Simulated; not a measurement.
# Pd6Sc2, PBE: a self-consistent calculation at fixed positions

Program: an electronic-structure code (development build), plane waves with its own PAW datasets. The cell is disordered. It was generated, and needn't be a real material.

## Input

Lengths are in Å, energies in eV and positions fractional. Keys for the starting density, mixing and convergence are left out.

```yaml
crystal:
  lattice:
    - [4.64458, 0.257899, 1.140467]
    - [0.310961, 5.8942, -1.248622]
    - [0.010883, -0.058407, 4.813297]
  atoms:
    - { symbol: Pd, position: [0.107962, 0.734009, 0.266186] }
    - { symbol: Pd, position: [0.584108, 0.403787, 0.064718] }
    - { symbol: Pd, position: [0.413744, 0.964211, 0.538434] }
    - { symbol: Pd, position: [0.365395, 0.041511, 0.071105] }
    - { symbol: Pd, position: [0.120755, 0.35865, 0.92466] }
    - { symbol: Pd, position: [0.515933, 0.608376, 0.688969] }
    - { symbol: Sc, position: [0.915941, 0.867853, 0.848777] }
    - { symbol: Sc, position: [0.84075, 0.215979, 0.402519] }
kpoints:
  mp_grid: { grid: [4, 3, 4], shift: [0.0, 0.5, 0.0] }
magnetization:
  spin_polarized: false
scf:
  occupations: { method: fermi_dirac }
  lower_state_search: "off"
hamiltonian:
  pseudopotentials: { kind: paw }
  xc: pbe
basis:
  ecutwfc: 420
```

## Result

- Free energy: -46110.1953 eV per cell, -5763.7744 eV per atom (its zero depends on the PAW datasets)
- Energy extrapolated to zero smearing: -46110.1087 eV per cell
- Valence electrons: 130
- k-points at the start of the run: 26
- Spin: not polarised

Electrons near each atom are the smooth valence density's integral over a sphere (radii in Å: Pd 1.40, Sc 1.40). The spheres may overlap, only waves up to 11 Å⁻¹ are summed, and the values aren't ionic charges.

| Atom | Electrons |
|---|---|
| Pd 1 | 17.54 |
| Pd 2 | 17.58 |
| Pd 3 | 17.68 |
| Pd 4 | 17.83 |
| Pd 5 | 17.63 |
| Pd 6 | 17.49 |
| Sc 7 | 9.71 |
| Sc 8 | 9.66 |

Long-wave Fourier components of the smooth valence density, as its integral over the cell times exp(-iG·r), in electrons:

| h k l | d, Å | Re | Im |
|---|---|---|---|
| 0 1 0 | 5.850 | 1.93 | 1.71 |
| 1 0 0 | 4.621 | -16.1 | -18.0 |
| 0 0 1 | 4.538 | 16.6 | -0.99 |
| 0 1 -1 | 4.090 | -9.79 | -11.1 |
| 1 1 0 | 3.841 | 4.66 | -11.2 |
| 1 0 1 | 3.759 | 0.72 | -16.8 |
| 1 -1 0 | 3.444 | -8.01 | -13.6 |
| 1 -1 1 | 3.328 | -8.09 | 12.1 |
| 0 1 1 | 3.232 | -15.2 | -23.0 |
| 1 1 1 | 3.019 | 3.27 | 0.26 |
| 0 2 0 | 2.925 | 6.81 | 11.3 |
| 1 0 -1 | 2.887 | 8.81 | 2.56 |
| 1 1 -1 | 2.852 | -18.4 | 16.8 |
| 0 2 -1 | 2.779 | 7.47 | 7.86 |

This state isn't known to be the ground state.
